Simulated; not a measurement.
# CaMgC2O6, r2SCAN: a self-consistent calculation at fixed positions

Program: an electronic-structure code (development build), plane waves with its own PAW datasets. The cell is strained, with displaced atoms. It was generated, and needn't be a real material.

## Input

Lengths are in Å, energies in eV and positions fractional. Keys for the starting density, mixing and convergence are left out.

```yaml
crystal:
  lattice:
    - [2.419201, 4.216039, -0.003385]
    - [-2.428581, 4.221454, 0.000276]
    - [-0.000962, -2.814498, 5.448987]
  atoms:
    - { symbol: Ca, position: [0.960591, 0.00129, 0.986763] }
    - { symbol: Mg, position: [0.455045, 0.509114, 0.482491] }
    - { symbol: C, position: [0.236517, 0.238821, 0.738737] }
    - { symbol: C, position: [0.770338, 0.739594, 0.277674] }
    - { symbol: O, position: [0.506207, 0.950112, 0.742717] }
    - { symbol: O, position: [0.284573, 0.492265, 0.719992] }
    - { symbol: O, position: [0.948782, 0.261947, 0.738392] }
    - { symbol: O, position: [0.505086, 0.057064, 0.249845] }
    - { symbol: O, position: [0.711803, 0.506252, 0.273582] }
    - { symbol: O, position: [0.037732, 0.733869, 0.29492] }
kpoints:
  mp_grid: { grid: [5, 5, 4], shift: [0.0, 0.0, 0.0] }
magnetization:
  spin_polarized: false
scf:
  occupations: { method: tetrahedron }
  lower_state_search: "off"
hamiltonian:
  pseudopotentials: { kind: paw }
  xc: r2scan
basis:
  ecutwfc: 500
```

## Result

- Free energy: -7668.8073 eV per cell, -766.8807 eV per atom (its zero depends on the PAW datasets)
- Valence electrons: 64
- k-points at the start of the run: 51
- Spin: not polarised

Electrons near each atom are the smooth valence density's integral over a sphere (radii in Å: Ca 1.40, Mg 1.40, C 1.06, O 0.95). The spheres may overlap, only waves up to 11 Å⁻¹ are summed, and the values aren't ionic charges.

| Atom | Electrons |
|---|---|
| Ca 1 | 8.48 |
| Mg 2 | 9.74 |
| C 3 | 5.02 |
| C 4 | 5.55 |
| O 5 | 5.92 |
| O 6 | 5.83 |
| O 7 | 5.89 |
| O 8 | 5.81 |
| O 9 | 5.98 |
| O 10 | 6.09 |

Long-wave Fourier components of the smooth valence density, as the integral over the cell of the density times exp(-iG·r), in electrons:

| h k l | d, Å | Re | Im |
|---|---|---|---|
| 0 0 1 | 5.448 | -5.51 | -0.10 |
| 1 1 -1 | 4.086 | -4.62 | -1.36 |
| 0 1 0 | 4.075 | -2.40 | 0.09 |
| 1 0 0 | 4.066 | -3.22 | 0.20 |
| 1 1 0 | 3.748 | 3.32 | 3.79 |
| 0 1 -1 | 3.739 | 4.18 | -3.69 |
| 1 0 -1 | 3.738 | 1.22 | 2.45 |
| 1 1 -2 | 2.936 | 21.7 | 0.56 |
| 0 1 1 | 2.933 | 23.8 | 0.08 |
| 1 0 1 | 2.926 | 20.4 | 4.74 |
| 0 0 2 | 2.724 | -15.8 | 3.69 |
| 1 1 1 | 2.583 | 1.41 | -1.46 |
| 1 0 -2 | 2.582 | 3.24 | -2.81 |
| 0 1 -2 | 2.580 | 2.60 | 2.09 |

This state isn't known to be the ground state.
